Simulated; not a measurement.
# As2Ag6Se6, PBE: a self-consistent calculation at fixed positions

Program: an electronic-structure code (development build), plane waves with its own PAW datasets. The cell matches entry 8103405 of the Crystallography Open Database, at 0.976 times its volume per atom.

## Input

Lengths are in Å, energies in eV and positions fractional. Keys for the starting density, mixing and convergence are left out.

```yaml
crystal:
  lattice:
    - [5.603965, 3.235451, 2.896138]
    - [-5.603965, 3.235451, 2.896138]
    - [0.0, -6.470901, 2.896138]
  atoms:
    - { symbol: As, position: [0.0, 0.0, 0.0] }
    - { symbol: As, position: [0.5, 0.5, 0.5] }
    - { symbol: Ag, position: [0.4789, 0.2835, 0.9216] }
    - { symbol: Ag, position: [0.9216, 0.4789, 0.2835] }
    - { symbol: Ag, position: [0.2835, 0.9216, 0.4789] }
    - { symbol: Ag, position: [0.4216, 0.7835, 0.9789] }
    - { symbol: Ag, position: [0.7835, 0.9789, 0.4216] }
    - { symbol: Ag, position: [0.9789, 0.4216, 0.7835] }
    - { symbol: Se, position: [0.5819, 0.2462, 0.2717] }
    - { symbol: Se, position: [0.2717, 0.5819, 0.2462] }
    - { symbol: Se, position: [0.2462, 0.2717, 0.5819] }
    - { symbol: Se, position: [0.7717, 0.7462, 0.0819] }
    - { symbol: Se, position: [0.7462, 0.0819, 0.7717] }
    - { symbol: Se, position: [0.0819, 0.7717, 0.7462] }
kpoints:
  mp_grid: { grid: [3, 3, 3], shift: [0.5, 0.5, 0.5] }
magnetization:
  spin_polarized: false
scf:
  occupations: { method: fermi_dirac }
  lower_state_search: "off"
hamiltonian:
  pseudopotentials: { kind: paw }
  xc: pbe
basis:
  ecutwfc: 420
```

## Result

- Free energy: -88070.9301 eV per cell, -6290.7807 eV per atom (its zero depends on the PAW datasets)
- Energy extrapolated to zero smearing: -88070.9293 eV per cell
- Valence electrons: 240
- k-points at the start of the run: 6
- Spin: not polarised

Electrons near each atom are the smooth valence density's integral over a sphere (radii in Å: As 1.40, Ag 1.40, Se 1.40). The spheres may overlap, only waves up to 11 Å⁻¹ are summed, and the values aren't ionic charges.

| Atom | Electrons |
|---|---|
| As 1 | 14.04 |
| As 2 | 14.04 |
| Ag 3 | 18.06 |
| Ag 4 | 18.06 |
| Ag 5 | 18.06 |
| Ag 6 | 18.06 |
| Ag 7 | 18.06 |
| Ag 8 | 18.06 |
| Se 9 | 15.13 |
| Se 10 | 15.13 |
| Se 11 | 15.13 |
| Se 12 | 15.13 |
| Se 13 | 15.13 |
| Se 14 | 15.13 |

Long-wave Fourier components of the smooth valence density, as the integral over the cell of the density times exp(-iG·r), in electrons:

| h k l | d, Å | Re | Im |
|---|---|---|---|
| 0 1 -1 | 5.604 | -12.5 | 0.00 |
| 1 0 -1 | 5.604 | -12.5 | 0.00 |
| 1 -1 0 | 5.604 | -12.5 | 0.00 |
| 0 1 1 | 3.965 | 11.6 | 28.7 |
| 1 0 1 | 3.965 | 11.6 | 28.7 |
| 1 1 0 | 3.965 | 11.6 | 28.7 |
| 0 1 -2 | 3.380 | 27.7 | 12.6 |
| 1 0 -2 | 3.380 | -27.7 | -12.6 |
| 0 2 -1 | 3.380 | -27.7 | 12.6 |
| 1 -2 0 | 3.380 | 27.7 | 12.6 |
| 2 0 -1 | 3.380 | 27.7 | -12.6 |
| 2 -1 0 | 3.380 | -27.7 | 12.6 |
| 0 0 2 | 3.237 | 3.96 | 25.6 |
| 0 2 0 | 3.237 | 3.96 | 25.6 |

This state isn't known to be the ground state.
